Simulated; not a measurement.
# La8V16, r2SCAN: a self-consistent calculation at fixed positions

Program: an electronic-structure code (development build), plane waves with its own PAW datasets. The cell is disordered. It was generated, and needn't be a real material.

## Input

Lengths are in Å, energies in eV and positions fractional. Keys for the starting density, mixing and convergence are left out.

```yaml
crystal:
  lattice:
    - [8.088115, -0.411057, 1.130851]
    - [0.095702, 9.528939, -1.021044]
    - [-0.446438, -0.598838, 7.259287]
  atoms:
    - { symbol: La, position: [0.859169, 0.533221, 0.046444] }
    - { symbol: La, position: [0.559104, 0.978308, 0.886389] }
    - { symbol: La, position: [0.765823, 0.802889, 0.372887] }
    - { symbol: La, position: [0.873691, 0.776691, 0.788444] }
    - { symbol: La, position: [0.273007, 0.7395, 0.738814] }
    - { symbol: La, position: [0.412401, 0.894298, 0.279869] }
    - { symbol: La, position: [0.255633, 0.061072, 0.672385] }
    - { symbol: La, position: [0.403317, 0.430632, 0.763496] }
    - { symbol: V, position: [0.071554, 0.12349, 0.195642] }
    - { symbol: V, position: [0.073716, 0.306645, 0.863158] }
    - { symbol: V, position: [0.370492, 0.202541, 0.363413] }
    - { symbol: V, position: [0.643538, 0.240033, 0.538041] }
    - { symbol: V, position: [0.593135, 0.353945, 0.193536] }
    - { symbol: V, position: [0.748032, 0.076387, 0.220575] }
    - { symbol: V, position: [0.515075, 0.584623, 0.459385] }
    - { symbol: V, position: [0.203816, 0.492595, 0.136757] }
    - { symbol: V, position: [0.901496, 0.043232, 0.633793] }
    - { symbol: V, position: [0.051886, 0.649253, 0.432628] }
    - { symbol: V, position: [0.165483, 0.407375, 0.480016] }
    - { symbol: V, position: [0.874968, 0.369385, 0.349378] }
    - { symbol: V, position: [0.114655, 0.757188, 0.121124] }
    - { symbol: V, position: [0.330058, 0.238277, 0.027132] }
    - { symbol: V, position: [0.513347, 0.609096, 0.104982] }
    - { symbol: V, position: [0.751414, 0.245917, 0.870683] }
kpoints:
  mp_grid: { grid: [3, 2, 3], shift: [0.0, 0.0, 0.0] }
magnetization:
  spin_polarized: false
scf:
  occupations: { method: fermi_dirac }
  lower_state_search: "off"
hamiltonian:
  pseudopotentials: { kind: paw }
  xc: r2scan
basis:
  ecutwfc: 500
```

## Result

- Free energy: -96766.0321 eV per cell, -4031.9180 eV per atom (its zero depends on the PAW datasets)
- Energy extrapolated to zero smearing: -96765.3359 eV per cell
- Valence electrons: 296
- k-points at the start of the run: 10
- Spin: not polarised

Electrons near each atom are the smooth valence density's integral over a sphere (radii in Å: La 1.40, V 1.40). The spheres may overlap, only waves up to 11 Å⁻¹ are summed, and the values aren't ionic charges.

| Atom | Electrons |
|---|---|
| La 1 | 8.53 |
| La 2 | 8.41 |
| La 3 | 8.46 |
| La 4 | 8.39 |
| La 5 | 8.45 |
| La 6 | 8.43 |
| La 7 | 8.49 |
| La 8 | 8.49 |
| V 9 | 11.72 |
| V 10 | 12.05 |
| V 11 | 12.17 |
| V 12 | 12.01 |
| V 13 | 12.13 |
| V 14 | 11.91 |
| V 15 | 11.90 |
| V 16 | 12.11 |
| V 17 | 11.90 |
| V 18 | 12.11 |
| V 19 | 11.98 |
| V 20 | 11.94 |
| V 21 | 12.01 |
| V 22 | 12.20 |
| V 23 | 12.05 |
| V 24 | 12.06 |

Long-wave Fourier components of the smooth valence density, as its integral over the cell times exp(-iG·r), in electrons:

| h k l | d, Å | Re | Im |
|---|---|---|---|
| 0 1 0 | 9.405 | -20.4 | -37.6 |
| 1 0 0 | 8.143 | 1.75 | -8.09 |
| 0 0 1 | 7.149 | 0.90 | -36.7 |
| 1 -1 0 | 6.283 | -2.95 | 9.20 |
| 0 1 -1 | 6.277 | -2.72 | -21.3 |
| 1 1 0 | 6.037 | 9.12 | 24.1 |
| 1 0 1 | 5.576 | -1.94 | 0.10 |
| 0 1 1 | 5.244 | -2.01 | 14.1 |
| 1 -1 1 | 5.204 | -7.63 | 3.63 |
| 1 0 -1 | 5.190 | -1.07 | -12.5 |
| 1 1 -1 | 4.767 | -1.53 | -10.9 |
| 0 2 0 | 4.702 | -23.2 | -12.7 |
| 1 1 1 | 4.471 | -2.46 | -4.00 |
| 1 -1 -1 | 4.349 | 8.36 | -1.99 |

This state isn't known to be the ground state.
